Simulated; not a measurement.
# P4O10, RPBE: a self-consistent calculation at fixed positions

Program: an electronic-structure code (development build), plane waves with its own PAW datasets. The cell is strained, with displaced atoms. It was generated, and needn't be a real material.

## Input

Lengths are in Å, energies in eV and positions fractional. Keys for the starting density, mixing and convergence are left out.

```yaml
crystal:
  lattice:
    - [0.121224, 4.11819, 2.681185]
    - [-0.104193, -3.964402, 2.44415]
    - [7.73699, 0.14969, -2.536282]
  atoms:
    - { symbol: P, position: [0.334652, 0.011163, 0.357491] }
    - { symbol: P, position: [0.652266, 0.995153, 0.646255] }
    - { symbol: P, position: [0.744292, 0.916449, 0.149827] }
    - { symbol: P, position: [0.763283, 0.589937, 0.851522] }
    - { symbol: O, position: [0.514271, 0.334536, 0.397877] }
    - { symbol: O, position: [0.973981, 0.13697, 0.611901] }
    - { symbol: O, position: [0.890187, 0.214294, 0.120898] }
    - { symbol: O, position: [0.082849, 0.768497, 0.885962] }
    - { symbol: O, position: [0.435009, 0.815739, 0.223068] }
    - { symbol: O, position: [0.599644, 0.255137, 0.775608] }
    - { symbol: O, position: [0.976661, 0.84513, 0.275169] }
    - { symbol: O, position: [0.569032, 0.710596, 0.73224] }
    - { symbol: O, position: [0.359576, 0.861925, 0.50454] }
    - { symbol: O, position: [0.595982, 0.594034, 0.006858] }
kpoints:
  mp_grid: { grid: [4, 5, 3], shift: [0.5, 0.0, 0.0] }
magnetization:
  spin_polarized: false
scf:
  occupations: { method: gaussian, width: 0.0151 }
  lower_state_search: "off"
hamiltonian:
  pseudopotentials: { kind: paw }
  xc: rpbe
basis:
  ecutwfc: 420
```

## Result

- Free energy: -8725.2562 eV per cell, -623.2326 eV per atom (its zero depends on the PAW datasets)
- Energy extrapolated to zero smearing: -8725.2562 eV per cell
- Valence electrons: 80
- k-points at the start of the run: 30
- Spin: not polarised

Electrons near each atom are the smooth valence density's integral over a sphere (radii in Å: P 1.39, O 0.95). The spheres may overlap, only waves up to 11 Å⁻¹ are summed, and the values aren't ionic charges.

| Atom | Electrons |
|---|---|
| P 1 | 10.97 |
| P 2 | 9.70 |
| P 3 | 10.26 |
| P 4 | 11.06 |
| O 5 | 6.13 |
| O 6 | 5.82 |
| O 7 | 6.07 |
| O 8 | 6.01 |
| O 9 | 6.08 |
| O 10 | 6.32 |
| O 11 | 6.06 |
| O 12 | 6.08 |
| O 13 | 6.19 |
| O 14 | 6.13 |

Long-wave Fourier components of the smooth valence density, as its integral over the cell times exp(-iG·r), in electrons:

| h k l | d, Å | Re | Im |
|---|---|---|---|
| 0 0 1 | 7.736 | -0.33 | 0.06 |
| 1 0 0 | 4.309 | -10.2 | 10.1 |
| 1 0 -1 | 4.230 | 11.6 | 11.4 |
| 0 1 -1 | 4.090 | -11.3 | 12.2 |
| 0 1 0 | 4.036 | 9.97 | 9.53 |
| 1 -1 0 | 4.031 | 0.52 | -1.25 |
| 0 0 2 | 3.868 | -8.40 | -0.45 |
| 1 -1 1 | 3.661 | 4.29 | 1.06 |
| 1 -1 -1 | 3.494 | 2.69 | -0.42 |
| 1 0 1 | 3.425 | 0.27 | 6.01 |
| 1 0 -2 | 3.309 | -6.32 | 0.04 |
| 0 1 -2 | 3.304 | 0.92 | 4.91 |
| 0 1 1 | 3.220 | -6.80 | 0.51 |
| 1 -1 2 | 2.874 | 24.5 | -0.19 |

This state isn't known to be the ground state.
